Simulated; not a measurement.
# Bi2Ag2, a composed functional: a self-consistent calculation at fixed positions

Program: an electronic-structure code (development build), plane waves with its own PAW datasets. The cell is a known structure type with other elements put in, then strained and with its atoms displaced. It was generated, and needn't be a real material.

## Input

Lengths are in Å, energies in eV and positions fractional. Keys for the starting density, mixing and convergence are left out.

```yaml
crystal:
  lattice:
    - [2.321044, 4.089168, 0.023072]
    - [-2.40292, 4.13644, 0.098292]
    - [-0.121263, 0.112959, 7.661039]
  atoms:
    - { symbol: Bi, position: [0.373257, 0.272025, 0.346459] }
    - { symbol: Bi, position: [0.6604, 0.632222, 0.831873] }
    - { symbol: Ag, position: [0.352096, 0.296874, 0.946954] }
    - { symbol: Ag, position: [0.632999, 0.641729, 0.454956] }
kpoints:
  mp_grid: { grid: [3, 3, 1], shift: [0, 0, 0] }
magnetization:
  spin_polarized: false
scf:
  occupations: { method: fermi_dirac, width: 0.0123 }
hamiltonian:
  pseudopotentials: { kind: paw }
  xc:
    exchange: hjs_pbesol
    correlation: pbesol
    exx: { coeff: 0.344, omega: 0.262 }
basis:
  ecutwfc: 420
```

## Result

The hybrid ran on the mesh above. Its free energy and density were then corrected to a 5×4×3 mesh, by adding the change that a PBEsol run showed between the two meshes.

- Free energy: -39704.9255 eV per cell, -9926.2314 eV per atom (its zero depends on the PAW datasets)
- Valence electrons: 68
- k-points at the start of the run: 5
- Spin: not polarised

Electrons near each atom are the smooth valence density's integral over a sphere (radii in Å: Bi 1.40, Ag 1.40). The spheres may overlap, only waves up to 11 Å⁻¹ are summed, and the values aren't ionic charges.

| Atom | Electrons |
|---|---|
| Bi 1 | 12.73 |
| Bi 2 | 12.72 |
| Ag 3 | 18.02 |
| Ag 4 | 18.07 |

Long-wave Fourier components of the smooth valence density, as its integral over the cell times exp(-iG·r), in electrons:

| h k l | d, Å | Re | Im |
|---|---|---|---|
| 0 0 1 | 7.656 | -1.31 | 1.50 |
| 0 1 0 | 4.129 | -22.2 | -5.28 |
| 1 1 0 | 4.111 | -20.2 | -4.53 |
| 1 0 0 | 4.061 | -31.6 | 0.43 |
| 0 0 2 | 3.828 | 15.3 | 34.4 |
| 0 1 1 | 3.700 | -3.89 | -18.2 |
| 1 1 1 | 3.666 | 2.51 | 16.1 |
| 1 0 -1 | 3.606 | 8.07 | -14.1 |
| 1 1 -1 | 3.579 | -9.94 | 15.2 |
| 0 1 -1 | 3.572 | 8.25 | -11.5 |
| 1 0 1 | 3.569 | -3.25 | -12.2 |
| 0 1 2 | 2.868 | -1.93 | -13.0 |
| 1 1 2 | 2.843 | -3.59 | -12.2 |
| 1 0 -2 | 2.803 | -9.47 | 15.5 |

This state isn't known to be the ground state.
